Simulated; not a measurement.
# Pt4, r2SCAN: a self-consistent calculation at fixed positions

Program: an electronic-structure code (development build), plane waves with its own PAW datasets. The cell is strained, with displaced atoms. It was generated, and needn't be a real material.

## Input

Lengths are in Å, energies in eV and positions fractional. Keys for the starting density, mixing and convergence are left out.

```yaml
crystal:
  lattice:
    - [-1.744352, 1.897526, 3.73921]
    - [1.829372, -1.899756, 3.782835]
    - [1.79247, 1.904248, 0.020698]
  atoms:
    - { symbol: Pt, position: [0.007383, 0.974036, 0.989427] }
    - { symbol: Pt, position: [0.978603, 0.516198, 0.45619] }
    - { symbol: Pt, position: [0.533176, 0.03508, 0.473901] }
    - { symbol: Pt, position: [0.487856, 0.499727, 0.975532] }
kpoints:
  mp_grid: { grid: [4, 4, 7], shift: [0.0, 0.0, 0.0] }
magnetization:
  spin_polarized: false
scf:
  occupations: { method: gaussian, width: 0.0155 }
  lower_state_search: "off"
hamiltonian:
  pseudopotentials: { kind: paw }
  xc: r2scan
basis:
  ecutwfc: 500
```

## Result

- Free energy: -50143.5888 eV per cell, -12535.8972 eV per atom (its zero depends on the PAW datasets)
- Energy extrapolated to zero smearing: -50143.5884 eV per cell
- Valence electrons: 72
- k-points at the start of the run: 58
- Spin: not polarised

Electrons near each atom are the smooth valence density's integral over a sphere (radii in Å: Pt 1.40). The spheres may overlap, only waves up to 11 Å⁻¹ are summed, and the values aren't ionic charges.

| Atom | Electrons |
|---|---|
| Pt 1 | 17.78 |
| Pt 2 | 17.70 |
| Pt 3 | 17.81 |
| Pt 4 | 17.76 |

Long-wave Fourier components of the smooth valence density, as its integral over the cell times exp(-iG·r), in electrons:

| h k l | d, Å | Re | Im |
|---|---|---|---|
| 0 1 0 | 4.315 | -0.45 | 0.61 |
| 1 0 0 | 4.245 | 0.21 | 3.01 |
| 1 1 0 | 3.760 | 1.04 | 7.45 |
| 0 0 1 | 2.610 | 0.34 | -2.04 |
| 1 -1 0 | 2.602 | 0.03 | -3.56 |
| 1 0 1 | 2.284 | 0.84 | -5.17 |
| 0 1 -1 | 2.275 | 0.07 | 2.01 |
| 1 2 0 | 2.274 | 1.30 | 5.76 |
| 2 1 0 | 2.243 | -1.34 | -6.51 |
| 0 1 1 | 2.194 | -0.21 | 2.24 |
| 1 0 -1 | 2.167 | -0.45 | -1.90 |
| 1 1 1 | 2.161 | 28.2 | 3.30 |
| 0 2 0 | 2.157 | 27.7 | -2.21 |
| 1 1 -1 | 2.128 | 27.0 | -5.86 |

This state isn't known to be the ground state.
